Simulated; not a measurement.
# TbO2, PBE +U with spin-orbit coupling: a self-consistent calculation at fixed positions

Program: an electronic-structure code (development build), plane waves with its own PAW datasets. The cell is a known structure type with other elements put in, at an estimated volume, with no exact symmetry. It was generated, and needn't be a real material.

## Input

Lengths are in Å, energies in eV and positions fractional. Keys for the starting density, mixing and convergence are left out.

```yaml
crystal:
  lattice:
    - [0.0, 2.56283867, 2.56283867]
    - [2.56283867, 0.0, 2.56283867]
    - [2.56283867, 2.56283867, 0.0]
  atoms:
    - { symbol: Tb, position: [0.00706871, 0.995176468, 0.997761282] }
    - { symbol: O, position: [0.243730843, 0.248961651, 0.252882957] }
    - { symbol: O, position: [0.749048379, 0.754513442, 0.747691629] }
kpoints:
  mp_grid: { grid: [6, 6, 6], shift: [0.0, 0.0, 0.0] }
magnetization:
  noncollinear: true
  spin_orbit: true
scf:
  occupations: { method: fermi_dirac, width: 0.0316 }
hamiltonian:
  pseudopotentials: { kind: paw_fr }
  xc: pbe
  hubbard:
    projectors: all-electron-ortho-atomic
    sites: [{ species: Tb, l: f, u_eff: 6.86 }]
basis:
  ecutwfc: 420
```

## Result

- Free energy: -11086.1746 eV per cell, -3695.3915 eV per atom (its zero depends on the PAW datasets)
- Energy extrapolated to zero smearing: -11086.1668 eV per cell
- Valence electrons: 31
- k-points at the start of the run: 112
- Spin: spinor wavefunctions, with every site's spin moment under 0.01 μB

Electrons near each atom are the smooth valence density's integral over a sphere (radii in Å: Tb 1.40, O 0.95). The spheres may overlap, only waves up to 11 Å⁻¹ are summed, and the values aren't ionic charges.

| Atom | Electrons |
|---|---|
| Tb 1 | 17.25 |
| O 2 | 5.72 |
| O 3 | 5.72 |

Eigenvalues of the Hubbard occupation matrices (spin and orbital together):

- Tb 1 4f: 0.01 0.01 0.01 0.01 0.04 0.04 0.98 0.98 0.99 0.99 0.99 0.99 1.00 1.00

Long-wave Fourier components of the smooth valence density, as its integral over the cell times exp(-iG·r), in electrons:

| h k l | d, Å | Re | Im |
|---|---|---|---|
| 0 0 1 | 2.959 | 11.3 | 0.16 |
| 0 1 0 | 2.959 | 11.6 | 0.34 |
| 1 0 0 | 2.959 | 11.6 | -0.50 |
| 1 1 1 | 2.959 | 11.3 | 0.00 |
| 0 1 1 | 2.563 | 2.05 | 0.55 |
| 1 0 1 | 2.563 | 2.06 | -0.47 |
| 1 1 0 | 2.563 | 2.07 | -0.24 |
| 1 2 1 | 1.812 | 11.8 | 0.19 |
| 2 1 1 | 1.812 | 11.8 | -0.12 |
| 0 1 -1 | 1.812 | 11.8 | 0.06 |
| 1 0 -1 | 1.812 | 11.8 | -0.25 |
| 1 1 2 | 1.812 | 11.8 | 0.13 |
| 1 -1 0 | 1.812 | 11.7 | -0.31 |
| 0 1 2 | 1.545 | 4.93 | 0.28 |

A later search on this cell and these settings reached a lower state, so the state above isn't the ground state. An open f shell has many self-consistent states, and a run often ends in a higher one.
